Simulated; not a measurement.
# F6CdRb2Na, PBE: a self-consistent calculation at fixed positions

Program: an electronic-structure code (development build), plane waves with its own PAW datasets. The cell is a known structure type with other elements put in, at an estimated volume. It was generated, and needn't be a real material.

## Input

Lengths are in Å, energies in eV and positions fractional. Keys for the starting density, mixing and convergence are left out.

```yaml
crystal:
  lattice:
    - [0.0, 6.015297, 0.0]
    - [6.015297, 0.0, 0.0]
    - [3.007649, 3.007649, -4.403421]
  atoms:
    - { symbol: F, position: [0.231, 0.231, 0.538] }
    - { symbol: F, position: [0.769, 0.769, 0.462] }
    - { symbol: Cd, position: [0.0, 0.0, 0.0] }
    - { symbol: Rb, position: [0.75, 0.25, 0.5] }
    - { symbol: Rb, position: [0.25, 0.75, 0.5] }
    - { symbol: F, position: [0.221, 0.221, 0.0] }
    - { symbol: F, position: [0.221, 0.779, 0.0] }
    - { symbol: F, position: [0.779, 0.779, 0.0] }
    - { symbol: F, position: [0.779, 0.221, 0.0] }
    - { symbol: Na, position: [0.5, 0.5, 0.0] }
kpoints:
  mp_grid: { grid: [4, 4, 4], shift: [0.0, 0.0, 0.5] }
magnetization:
  spin_polarized: false
scf:
  occupations: { method: fermi_dirac }
  lower_state_search: "off"
hamiltonian:
  pseudopotentials: { kind: paw }
  xc: pbe
basis:
  ecutwfc: 420
```

## Result

- Free energy: -21130.1319 eV per cell, -2113.0132 eV per atom (its zero depends on the PAW datasets)
- Energy extrapolated to zero smearing: -21130.0490 eV per cell
- Valence electrons: 89
- k-points at the start of the run: 11
- Spin: not polarised

Electrons near each atom are the smooth valence density's integral over a sphere (radii in Å: F 0.96, Cd 1.40, Rb 1.40, Na 1.40). The spheres may overlap, only waves up to 11 Å⁻¹ are summed, and the values aren't ionic charges.

| Atom | Electrons |
|---|---|
| F 1 | 6.73 |
| F 2 | 6.73 |
| Cd 3 | 20.11 |
| Rb 4 | 7.46 |
| Rb 5 | 7.46 |
| F 6 | 6.75 |
| F 7 | 6.75 |
| F 8 | 6.75 |
| F 9 | 6.75 |
| Na 10 | 8.31 |

Long-wave Fourier components of the smooth valence density, as its integral over the cell times exp(-iG·r), in electrons:

| h k l | d, Å | Re | Im |
|---|---|---|---|
| 0 1 0 | 4.967 | 15.3 | 0.00 |
| 0 1 1 | 4.967 | 15.3 | 0.00 |
| 1 0 0 | 4.967 | 15.3 | 0.00 |
| 1 0 1 | 4.967 | 15.3 | 0.00 |
| 0 0 1 | 4.403 | 24.5 | 0.00 |
| 1 -1 0 | 4.253 | 25.2 | 0.00 |
| 1 1 1 | 4.253 | 25.2 | 0.00 |
| 1 -1 1 | 3.059 | 18.6 | 0.00 |
| 1 -1 -1 | 3.059 | 18.6 | 0.00 |
| 1 1 0 | 3.059 | 18.6 | 0.00 |
| 1 1 2 | 3.059 | 18.6 | 0.00 |
| 0 2 1 | 3.008 | 18.9 | 0.00 |
| 2 0 1 | 3.008 | 18.9 | 0.00 |
| 0 1 2 | 2.638 | 6.00 | 0.00 |

This state isn't known to be the ground state.
